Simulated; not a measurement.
# S4TiZr, HSE06: a self-consistent calculation at fixed positions

Program: an electronic-structure code (development build), plane waves with its own PAW datasets. The cell is a known structure type with other elements put in, then strained and with its atoms displaced. It was generated, and needn't be a real material.

## Input

Lengths are in Å, energies in eV and positions fractional. Keys for the starting density, mixing and convergence are left out.

```yaml
crystal:
  lattice:
    - [5.694317, -0.0048, 0.002245]
    - [-0.002887, 3.424336, 0.001446]
    - [0.002282, 0.002444, 5.787169]
  atoms:
    - { symbol: S, position: [0.249719, 0.042972, 0.340049], spin: 0.0 }
    - { symbol: S, position: [0.689168, 0.990137, 0.694933], spin: 0.0 }
    - { symbol: Ti, position: [0.024894, 0.957801, 0.965424], spin: 1.0 }
    - { symbol: S, position: [0.252246, 0.413272, 0.817892], spin: 0.0 }
    - { symbol: S, position: [0.733581, 0.550175, 0.190219], spin: 0.0 }
    - { symbol: Zr, position: [0.976607, 0.446878, 0.479714], spin: 0.0 }
kpoints:
  mp_grid: { grid: [2, 3, 2], shift: [0, 0, 0] }
magnetization:
  spin_polarized: true
scf:
  occupations: { method: methfessel_paxton, width: 0.0733 }
hamiltonian:
  pseudopotentials: { kind: paw }
  xc: hse06
basis:
  ecutwfc: 420
```

## Result

The hybrid ran on the mesh above. Its free energy and density were then corrected to a 3×5×3 mesh, by adding the change that a PBE run showed between the two meshes.

- Free energy: -10302.3098 eV per cell, -1717.0516 eV per atom (its zero depends on the PAW datasets)
- Valence electrons: 48
- k-points at the start of the run: 8
- Spin: collinear, with every site's spin moment under 0.01 μB

Electrons near each atom are the smooth valence density's integral over a sphere (radii in Å: S 1.32, Ti 1.40, Zr 1.40). The spheres may overlap, only waves up to 11 Å⁻¹ are summed, and the values aren't ionic charges.

| Atom | Electrons |
|---|---|
| S 1 | 5.54 |
| S 2 | 5.32 |
| Ti 3 | 10.99 |
| S 4 | 5.54 |
| S 5 | 5.50 |
| Zr 6 | 10.48 |

Long-wave Fourier components of the smooth valence density, as its integral over the cell times exp(-iG·r), in electrons:

| h k l | d, Å | Re | Im |
|---|---|---|---|
| 0 0 1 | 5.787 | -0.08 | 1.28 |
| 1 0 0 | 5.694 | 17.0 | -0.47 |
| 1 0 1 | 4.061 | 1.90 | -1.95 |
| 1 0 -1 | 4.057 | 0.20 | -1.64 |
| 0 1 0 | 3.424 | 1.68 | -1.54 |
| 0 1 1 | 2.948 | 8.67 | 6.55 |
| 0 1 -1 | 2.946 | 7.48 | 0.97 |
| 1 -1 0 | 2.937 | 3.12 | -1.94 |
| 1 1 0 | 2.932 | -1.73 | -2.48 |
| 0 0 2 | 2.894 | 5.34 | 5.30 |
| 2 0 0 | 2.847 | 2.84 | -2.67 |
| 1 -1 -1 | 2.619 | 17.2 | -4.05 |
| 1 -1 1 | 2.619 | 4.99 | -1.96 |
| 1 1 1 | 2.617 | 3.26 | 4.50 |

This state isn't known to be the ground state. A hybrid can settle in a wrong state on a partly filled d or f shell, so these values are doubtful.
